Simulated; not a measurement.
# F6Co2, LC-ωPBE: a self-consistent calculation at fixed positions

Program: an electronic-structure code (development build), plane waves with its own PAW datasets. The cell is a known structure type with other elements put in, at an estimated volume. It was generated, and needn't be a real material.

## Input

Lengths are in Å, energies in eV and positions fractional. Keys for the starting density, mixing and convergence are left out.

```yaml
crystal:
  lattice:
    - [2.217691, -1.586542, -4.010918]
    - [0.0, 2.726761, -4.010918]
    - [3.085742, 1.586542, 4.010918]
  atoms:
    - { symbol: F, position: [0.917, 0.583, 0.75] }
    - { symbol: F, position: [0.25, 0.917, 0.75] }
    - { symbol: F, position: [0.583, 0.25, 0.75] }
    - { symbol: F, position: [0.083, 0.417, 0.25] }
    - { symbol: F, position: [0.75, 0.083, 0.25] }
    - { symbol: F, position: [0.417, 0.75, 0.25] }
    - { symbol: Co, position: [0.0, 0.0, 0.0] }
    - { symbol: Co, position: [0.5, 0.5, 0.5] }
kpoints:
  mp_grid: { grid: [3, 3, 2], shift: [0, 0, 0] }
magnetization:
  spin_polarized: false
scf:
  occupations: { method: fermi_dirac, width: 0.0112 }
hamiltonian:
  pseudopotentials: { kind: paw }
  xc: lc_wpbe
basis:
  ecutwfc: 420
```

## Result

The hybrid ran on the mesh above. Its free energy and density were then corrected to a 5×5×4 mesh, by adding the change that a PBE run showed between the two meshes.

- Free energy: -15105.3878 eV per cell, -1888.1735 eV per atom (its zero depends on the PAW datasets)
- Valence electrons: 76
- k-points at the start of the run: 8
- Spin: not polarised

Electrons near each atom are the smooth valence density's integral over a sphere (radii in Å: F 0.96, Co 1.39). The spheres may overlap, only waves up to 11 Å⁻¹ are summed, and the values aren't ionic charges.

| Atom | Electrons |
|---|---|
| F 1 | 6.68 |
| F 2 | 6.68 |
| F 3 | 6.68 |
| F 4 | 6.68 |
| F 5 | 6.68 |
| F 6 | 6.68 |
| Co 7 | 16.72 |
| Co 8 | 16.72 |

Long-wave Fourier components of the smooth valence density, as its integral over the cell times exp(-iG·r), in electrons:

| h k l | d, Å | Re | Im |
|---|---|---|---|
| 1 0 -1 | 3.567 | 26.2 | 0.00 |
| 0 1 -1 | 3.567 | 26.2 | 0.00 |
| 1 1 0 | 3.567 | 26.2 | 0.00 |
| 0 1 1 | 2.632 | 22.8 | 0.00 |
| 1 0 1 | 2.632 | 22.8 | 0.00 |
| 1 1 -2 | 2.632 | 22.8 | 0.00 |
| 1 2 -1 | 2.425 | 7.59 | 0.00 |
| 1 -1 0 | 2.425 | 7.59 | 0.00 |
| 2 1 -1 | 2.425 | 7.59 | 0.00 |
| 0 0 2 | 2.252 | -5.94 | 0.00 |
| 1 2 0 | 2.135 | 22.0 | 0.00 |
| 1 -1 -1 | 2.135 | -22.0 | 0.00 |
| 2 1 0 | 2.135 | -22.0 | 0.00 |
| 2 1 -2 | 2.135 | 22.0 | 0.00 |

This state isn't known to be the ground state.
